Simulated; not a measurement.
# P8Ta2B2, r2SCAN: a self-consistent calculation at fixed positions

Program: an electronic-structure code (development build), plane waves with its own PAW datasets. The cell is a known structure type with other elements put in, then strained and with its atoms displaced. It was generated, and needn't be a real material.

## Input

Lengths are in Å, energies in eV and positions fractional. Keys for the starting density, mixing and convergence are left out.

```yaml
crystal:
  lattice:
    - [-3.755655, 3.753487, 3.315849]
    - [3.755257, -3.754647, 3.316711]
    - [3.756244, 3.755235, -3.317162]
  atoms:
    - { symbol: P, position: [0.490891, 0.321195, 0.174821] }
    - { symbol: P, position: [0.070068, 0.398677, 0.328662] }
    - { symbol: P, position: [0.148215, 0.32186, 0.822193] }
    - { symbol: P, position: [0.067544, 0.739672, 0.667586] }
    - { symbol: P, position: [0.261135, 0.931988, 0.327661] }
    - { symbol: P, position: [0.676108, 0.50695, 0.824085] }
    - { symbol: P, position: [0.599914, 0.936881, 0.674618] }
    - { symbol: P, position: [0.683664, 0.854628, 0.17484] }
    - { symbol: Ta, position: [0.995272, 0.998128, 0.995999] }
    - { symbol: Ta, position: [0.751906, 0.245085, 0.499357] }
    - { symbol: B, position: [0.501444, 0.500937, 0.99987] }
    - { symbol: B, position: [0.252844, 0.752328, 0.498533] }
kpoints:
  mp_grid: { grid: [4, 4, 4], shift: [0.0, 0.0, 0.0] }
magnetization:
  spin_polarized: false
scf:
  occupations: { method: methfessel_paxton, width: 0.0128 }
  lower_state_search: "off"
hamiltonian:
  pseudopotentials: { kind: paw }
  xc: r2scan
basis:
  ecutwfc: 500
```

## Result

- Free energy: -26270.2730 eV per cell, -2189.1894 eV per atom (its zero depends on the PAW datasets)
- Energy extrapolated to zero smearing: -26270.2730 eV per cell
- Valence electrons: 72
- k-points at the start of the run: 36
- Spin: not polarised

Electrons near each atom are the smooth valence density's integral over a sphere (radii in Å: P 1.39, Ta 1.40, B 1.15). The spheres may overlap, only waves up to 11 Å⁻¹ are summed, and the values aren't ionic charges.

| Atom | Electrons |
|---|---|
| P 1 | 4.91 |
| P 2 | 4.94 |
| P 3 | 4.94 |
| P 4 | 4.92 |
| P 5 | 4.96 |
| P 6 | 4.94 |
| P 7 | 5.02 |
| P 8 | 4.97 |
| Ta 9 | 11.61 |
| Ta 10 | 11.69 |
| B 11 | 4.16 |
| B 12 | 4.22 |

Long-wave Fourier components of the smooth valence density, as its integral over the cell times exp(-iG·r), in electrons:

| h k l | d, Å | Re | Im |
|---|---|---|---|
| 0 0 1 | 5.311 | -0.36 | 0.22 |
| 1 -1 0 | 5.310 | -0.12 | 0.60 |
| 1 0 -1 | 4.972 | 6.46 | -6.48 |
| 0 1 -1 | 4.972 | 6.31 | 6.74 |
| 0 1 0 | 4.971 | 7.00 | -6.70 |
| 1 0 0 | 4.970 | 6.63 | 6.95 |
| 1 -1 -1 | 3.756 | 24.9 | -0.29 |
| 1 -1 1 | 3.754 | 24.9 | 0.04 |
| 1 1 -1 | 3.316 | 0.09 | 0.06 |
| 1 0 -2 | 2.997 | 2.26 | 1.97 |
| 0 1 -2 | 2.997 | 2.24 | -2.06 |
| 1 -2 0 | 2.997 | 1.23 | -1.90 |
| 0 1 1 | 2.996 | 1.84 | 2.18 |
| 2 -1 -1 | 2.996 | 2.12 | 1.92 |

This state isn't known to be the ground state.
